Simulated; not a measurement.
# RbF3Mo, PBEsol with spin-orbit coupling: a self-consistent calculation at fixed positions

Program: an electronic-structure code (development build), plane waves with its own PAW datasets. The cell is a known structure type with other elements put in, at an estimated volume. It was generated, and needn't be a real material.

## Input

Lengths are in Å, energies in eV and positions fractional. Keys for the starting density, mixing and convergence are left out.

```yaml
crystal:
  lattice:
    - [4.16188, 0.0, 0.0]
    - [0.0, 4.16188, 0.0]
    - [0.0, 0.0, 4.16188]
  atoms:
    - { symbol: Rb, position: [0.0, 0.0, 0.0] }
    - { symbol: F, position: [0.5, 0.5, 0.0] }
    - { symbol: F, position: [0.0, 0.5, 0.5] }
    - { symbol: F, position: [0.5, 0.0, 0.5] }
    - { symbol: Mo, position: [0.5, 0.5, 0.5], spin: 2, spin_axis: [0.0, 0.0, 1.0] }
kpoints:
  mp_grid: { grid: [4, 4, 4], shift: [0.5, 0.5, 0.5] }
magnetization:
  noncollinear: true
  spin_orbit: true
scf:
  occupations: { method: gaussian, width: 0.2064 }
hamiltonian:
  pseudopotentials: { kind: paw_fr }
  xc: pbesol
basis:
  ecutwfc: 420
```

## Result

- Free energy: -10518.0534 eV per cell, -2103.6107 eV per atom (its zero depends on the PAW datasets)
- Energy extrapolated to zero smearing: -10518.0267 eV per cell
- Valence electrons: 44
- k-points at the start of the run: 6
- Spin: spinor wavefunctions
- Total spin moment of the cell: about (0.0, 0.0, 2.0) μB

Electrons near each atom are the smooth valence density's integral over a sphere (radii in Å: Rb 1.40, F 0.96, Mo 1.40). The spheres may overlap, only waves up to 11 Å⁻¹ are summed, and the values aren't ionic charges. The spin moments are the program's own, under a smooth weight round each atom that overlaps its neighbours', so an atom can show some of a neighbour's spin and they needn't add up to the total.

| Atom | Electrons | Spin moment (x, y, z), μB |
|---|---|---|
| Rb 1 | 7.49 | 0.00, 0.00, 0.01 |
| F 2 | 6.75 | 0.00, 0.00, 0.22 |
| F 3 | 6.75 | 0.00, 0.00, 0.22 |
| F 4 | 6.75 | 0.00, 0.00, 0.22 |
| Mo 5 | 12.95 | 0.00, 0.00, 1.30 |

Long-wave Fourier components of the smooth valence density, as its integral over the cell times exp(-iG·r), in electrons:

| h k l | d, Å | Re | Im |
|---|---|---|---|
| 0 0 1 | 4.162 | -10.4 | 0.00 |
| 0 1 0 | 4.162 | -10.4 | 0.00 |
| 1 0 0 | 4.162 | -10.4 | 0.00 |
| 0 1 1 | 2.943 | 6.29 | 0.00 |
| 0 1 -1 | 2.943 | 6.29 | 0.00 |
| 1 0 1 | 2.943 | 6.29 | 0.00 |
| 1 0 -1 | 2.943 | 6.29 | 0.00 |
| 1 1 0 | 2.943 | 6.29 | 0.00 |
| 1 -1 0 | 2.943 | 6.29 | 0.00 |
| 1 1 1 | 2.403 | 11.1 | 0.00 |
| 1 1 -1 | 2.403 | 11.1 | 0.00 |
| 1 -1 1 | 2.403 | 11.1 | 0.00 |
| 1 -1 -1 | 2.403 | 11.1 | 0.00 |
| 0 0 2 | 2.081 | 19.1 | 0.00 |

This state isn't known to be the ground state.
